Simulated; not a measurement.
# VIr3, r2SCANh: a self-consistent calculation at fixed positions

Program: an electronic-structure code (development build), plane waves with its own PAW datasets. The cell matches entry 1523511 of the Crystallography Open Database, at 0.994 times its volume per atom.

## Input

Lengths are in Å, energies in eV and positions fractional. Keys for the starting density, mixing and convergence are left out.

```yaml
crystal:
  lattice:
    - [3.80460897, 0.0, 0.0]
    - [0.0, 3.80460897, 0.0]
    - [0.0, 0.0, 3.80460897]
  atoms:
    - { symbol: V, position: [0.0, 0.0, 0.0], spin: 2.0 }
    - { symbol: Ir, position: [0.0, 0.5, 0.5], spin: 1.0 }
    - { symbol: Ir, position: [0.5, 0.0, 0.5], spin: 1.0 }
    - { symbol: Ir, position: [0.5, 0.5, 0.0], spin: 1.0 }
kpoints:
  mp_grid: { grid: [3, 3, 3], shift: [0, 0, 0] }
magnetization:
  spin_polarized: true
scf:
  occupations: { method: fermi_dirac }
hamiltonian:
  pseudopotentials: { kind: paw }
  xc: r2scanh
basis:
  ecutwfc: 500
```

## Result

The hybrid ran on the mesh above. Its free energy and density were then corrected to a 5×5×5 mesh, by adding the change that an r2SCAN run showed between the two meshes.

- Free energy: -38759.7656 eV per cell, -9689.9414 eV per atom (its zero depends on the PAW datasets)
- Valence electrons: 64
- k-points at the start of the run: 4
- Spin: collinear
- Total spin moment of the cell: about 0.3 μB

Electrons near each atom are the smooth valence density's integral over a sphere (radii in Å: V 1.40, Ir 1.40). The spheres may overlap, only waves up to 11 Å⁻¹ are summed, and the values aren't ionic charges. The spin moments are the program's own, from other spheres that don't overlap.

| Atom | Electrons | Spin moment, μB |
|---|---|---|
| V 1 | 12.45 | -0.21 |
| Ir 2 | 16.30 | 0.19 |
| Ir 3 | 16.30 | 0.19 |
| Ir 4 | 16.30 | 0.19 |

Long-wave Fourier components of the smooth valence density, as its integral over the cell times exp(-iG·r), in electrons:

| h k l | d, Å | Re | Im |
|---|---|---|---|
| 0 0 1 | 3.805 | -2.43 | 0.00 |
| 0 1 0 | 3.805 | -2.43 | 0.00 |
| 1 0 0 | 3.805 | -2.43 | 0.00 |
| 0 1 1 | 2.690 | -1.28 | 0.00 |
| 0 1 -1 | 2.690 | -1.28 | 0.00 |
| 1 0 1 | 2.690 | -1.28 | 0.00 |
| 1 0 -1 | 2.690 | -1.28 | 0.00 |
| 1 1 0 | 2.690 | -1.28 | 0.00 |
| 1 -1 0 | 2.690 | -1.28 | 0.00 |
| 1 1 1 | 2.197 | 26.1 | 0.00 |
| 1 1 -1 | 2.197 | 26.1 | 0.00 |
| 1 -1 1 | 2.197 | 26.1 | 0.00 |
| 1 -1 -1 | 2.197 | 26.1 | 0.00 |
| 0 0 2 | 1.902 | 20.7 | 0.00 |

This state isn't known to be the ground state.
